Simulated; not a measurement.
# TlBiSe2, r2SCANh: a self-consistent calculation at fixed positions

Program: an electronic-structure code (development build), plane waves with its own PAW datasets. The cell is a known structure type with other elements put in, then strained and with its atoms displaced. It was generated, and needn't be a real material.

## Input

Lengths are in Å, energies in eV and positions fractional. Keys for the starting density, mixing and convergence are left out.

```yaml
crystal:
  lattice:
    - [2.117498, 3.772298, -0.162908]
    - [-2.244648, 3.845708, -0.076889]
    - [-0.110425, -2.785277, 7.181295]
  atoms:
    - { symbol: Tl, position: [0.506213, 0.526379, 0.518073] }
    - { symbol: Bi, position: [0.064339, 0.958828, 0.975406] }
    - { symbol: Se, position: [0.222436, 0.275452, 0.75228] }
    - { symbol: Se, position: [0.755182, 0.70961, 0.238103] }
kpoints:
  mp_grid: { grid: [3, 3, 2], shift: [0, 0, 0] }
magnetization:
  spin_polarized: false
scf:
  occupations: { method: fermi_dirac }
hamiltonian:
  pseudopotentials: { kind: paw }
  xc: r2scanh
basis:
  ecutwfc: 500
```

## Result

The hybrid ran on the mesh above. Its free energy and density were then corrected to a 5×5×3 mesh, by adding the change that an r2SCAN run showed between the two meshes.

- Free energy: -34824.6553 eV per cell, -8706.1638 eV per atom (its zero depends on the PAW datasets)
- Valence electrons: 60
- k-points at the start of the run: 10
- Spin: not polarised

Electrons near each atom are the smooth valence density's integral over a sphere (radii in Å: Tl 1.40, Bi 1.40, Se 1.40). The spheres may overlap, only waves up to 11 Å⁻¹ are summed, and the values aren't ionic charges.

| Atom | Electrons |
|---|---|
| Tl 1 | 11.24 |
| Bi 2 | 12.58 |
| Se 3 | 15.04 |
| Se 4 | 14.93 |

Long-wave Fourier components of the smooth valence density, as the integral over the cell of the density times exp(-iG·r), in electrons:

| h k l | d, Å | Re | Im |
|---|---|---|---|
| 0 0 1 | 7.085 | 2.86 | 3.25 |
| 1 1 -1 | 3.786 | 2.17 | -1.91 |
| 0 1 0 | 3.781 | -4.20 | 3.58 |
| 1 0 0 | 3.625 | 2.79 | -3.12 |
| 0 1 -1 | 3.607 | -6.56 | 0.13 |
| 1 0 -1 | 3.593 | -7.93 | -5.22 |
| 0 0 2 | 3.543 | -7.31 | -0.49 |
| 1 1 0 | 3.505 | -6.77 | -5.71 |
| 1 1 -2 | 3.195 | 37.5 | -2.19 |
| 0 1 1 | 3.118 | 36.0 | 2.91 |
| 1 0 1 | 2.954 | 35.6 | -0.69 |
| 1 0 -2 | 2.903 | -4.94 | -6.28 |
| 0 1 -2 | 2.844 | 3.29 | -0.83 |
| 1 1 1 | 2.744 | -1.89 | 1.56 |

This state isn't known to be the ground state.
